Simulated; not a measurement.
# ScS2, PBE: a self-consistent calculation at fixed positions

Program: an electronic-structure code (development build), plane waves with its own PAW datasets. The cell is a known structure type with other elements put in, then strained and with its atoms displaced. It was generated, and needn't be a real material.

## Input

Lengths are in Å, energies in eV and positions fractional. Keys for the starting density, mixing and convergence are left out.

```yaml
crystal:
  lattice:
    - [0.037526, 2.899868, 3.002088]
    - [2.991519, 0.018224, 3.02139]
    - [2.983608, 2.91126, 0.026135]
  atoms:
    - { symbol: Sc, position: [0.992111, 0.959814, 0.000364] }
    - { symbol: S, position: [0.275661, 0.23904, 0.238789] }
    - { symbol: S, position: [0.732006, 0.768008, 0.708779] }
kpoints:
  mp_grid: { grid: [5, 5, 5], shift: [0.0, 0.5, 0.0] }
magnetization:
  spin_polarized: false
scf:
  occupations: { method: gaussian, width: 0.0649 }
  lower_state_search: "off"
hamiltonian:
  pseudopotentials: { kind: paw }
  xc: pbe
basis:
  ecutwfc: 420
```

## Result

- Free energy: -3942.9753 eV per cell, -1314.3251 eV per atom (its zero depends on the PAW datasets)
- Energy extrapolated to zero smearing: -3942.9741 eV per cell
- Valence electrons: 23
- k-points at the start of the run: 63
- Spin: not polarised

Electrons near each atom are the smooth valence density's integral over a sphere (radii in Å: Sc 1.40, S 1.32). The spheres may overlap, only waves up to 11 Å⁻¹ are summed, and the values aren't ionic charges.

| Atom | Electrons |
|---|---|
| Sc 1 | 9.92 |
| S 2 | 5.45 |
| S 3 | 5.45 |

Long-wave Fourier components of the smooth valence density, as its integral over the cell times exp(-iG·r), in electrons:

| h k l | d, Å | Re | Im |
|---|---|---|---|
| 1 1 1 | 3.442 | 7.64 | 2.22 |
| 0 1 0 | 3.413 | 7.37 | 1.77 |
| 0 0 1 | 3.402 | 6.40 | -0.13 |
| 1 0 0 | 3.385 | 6.09 | 0.38 |
| 1 1 0 | 2.998 | 0.76 | 2.19 |
| 0 1 1 | 2.968 | 0.92 | 0.83 |
| 1 0 1 | 2.896 | 1.27 | -0.42 |
| 1 2 1 | 2.126 | 5.93 | 2.55 |
| 1 0 -1 | 2.094 | 6.20 | -0.15 |
| 2 1 1 | 2.086 | 5.99 | 1.65 |
| 1 1 2 | 2.084 | 6.03 | 1.81 |
| 0 1 -1 | 2.081 | 6.10 | 0.71 |
| 1 -1 0 | 2.063 | 6.03 | -0.85 |
| 2 2 1 | 1.811 | 2.69 | 1.97 |

This state isn't known to be the ground state.
